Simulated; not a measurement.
# F2N2H4, r2SCAN: a self-consistent calculation at fixed positions

Program: an electronic-structure code (development build), plane waves with its own PAW datasets. The cell is a crystal's, with a point defect. It was generated, and needn't be a real material.

## Input

Lengths are in Å, energies in eV and positions fractional. Keys for the starting density, mixing and convergence are left out.

```yaml
crystal:
  lattice:
    - [-0.025498, 3.18925, -0.088295]
    - [5.312691, -1.636588, 0.092571]
    - [1.309311, 0.121168, -4.982338]
  atoms:
    - { symbol: F, position: [0.910007, 0.755717, 0.778159] }
    - { symbol: F, position: [0.114141, 0.246604, 0.229259] }
    - { symbol: "N", position: [0.560867, 0.192756, 0.771216] }
    - { symbol: "N", position: [0.392508, 0.784407, 0.241559] }
    - { symbol: H, position: [0.577779, 0.241678, 0.541054] }
    - { symbol: H, position: [0.413548, 0.796147, 0.429864] }
    - { symbol: H, position: [0.686864, 0.41191, 0.765021] }
    - { symbol: H, position: [0.278072, 0.602319, 0.210821] }
kpoints:
  mp_grid: { grid: [6, 4, 4], shift: [0.0, 0.5, 0.0] }
magnetization:
  spin_polarized: false
scf:
  occupations: { method: fermi_dirac }
  lower_state_search: "off"
hamiltonian:
  pseudopotentials: { kind: paw }
  xc: r2scan
basis:
  ecutwfc: 500
```

## Result

- Free energy: -2442.1240 eV per cell, -305.2655 eV per atom (its zero depends on the PAW datasets)
- Energy extrapolated to zero smearing: -2442.0241 eV per cell
- Valence electrons: 28
- k-points at the start of the run: 48
- Spin: not polarised

Electrons near each atom are the smooth valence density's integral over a sphere (radii in Å: F 0.96, N 1.02, H 0.66). The spheres may overlap, only waves up to 11 Å⁻¹ are summed, and the values aren't ionic charges.

| Atom | Electrons |
|---|---|
| F 1 | 6.49 |
| F 2 | 6.50 |
| N 3 | 4.54 |
| N 4 | 4.82 |
| H 5 | 0.74 |
| H 6 | 0.99 |
| H 7 | 0.74 |
| H 8 | 0.94 |

Long-wave Fourier components of the smooth valence density, as the integral over the cell of the density times exp(-iG·r), in electrons:

| h k l | d, Å | Re | Im |
|---|---|---|---|
| 0 1 0 | 5.137 | 1.95 | 0.23 |
| 0 0 1 | 4.989 | 1.78 | -0.23 |
| 0 1 1 | 4.121 | -3.74 | 0.61 |
| 0 1 -1 | 3.206 | 3.79 | -0.28 |
| 1 -1 0 | 3.068 | 0.82 | -0.96 |
| 1 0 0 | 3.018 | 1.72 | -1.58 |
| 1 0 1 | 2.736 | -8.75 | 0.03 |
| 1 -1 -1 | 2.639 | -11.9 | -0.29 |
| 1 -1 1 | 2.588 | 13.6 | -0.28 |
| 0 2 0 | 2.568 | -14.8 | -0.29 |
| 0 2 1 | 2.554 | 0.58 | 0.34 |
| 0 1 2 | 2.498 | -3.34 | 0.12 |
| 0 0 2 | 2.494 | -14.4 | 0.82 |
| 1 0 -1 | 2.452 | 10.7 | 0.05 |

This state isn't known to be the ground state.
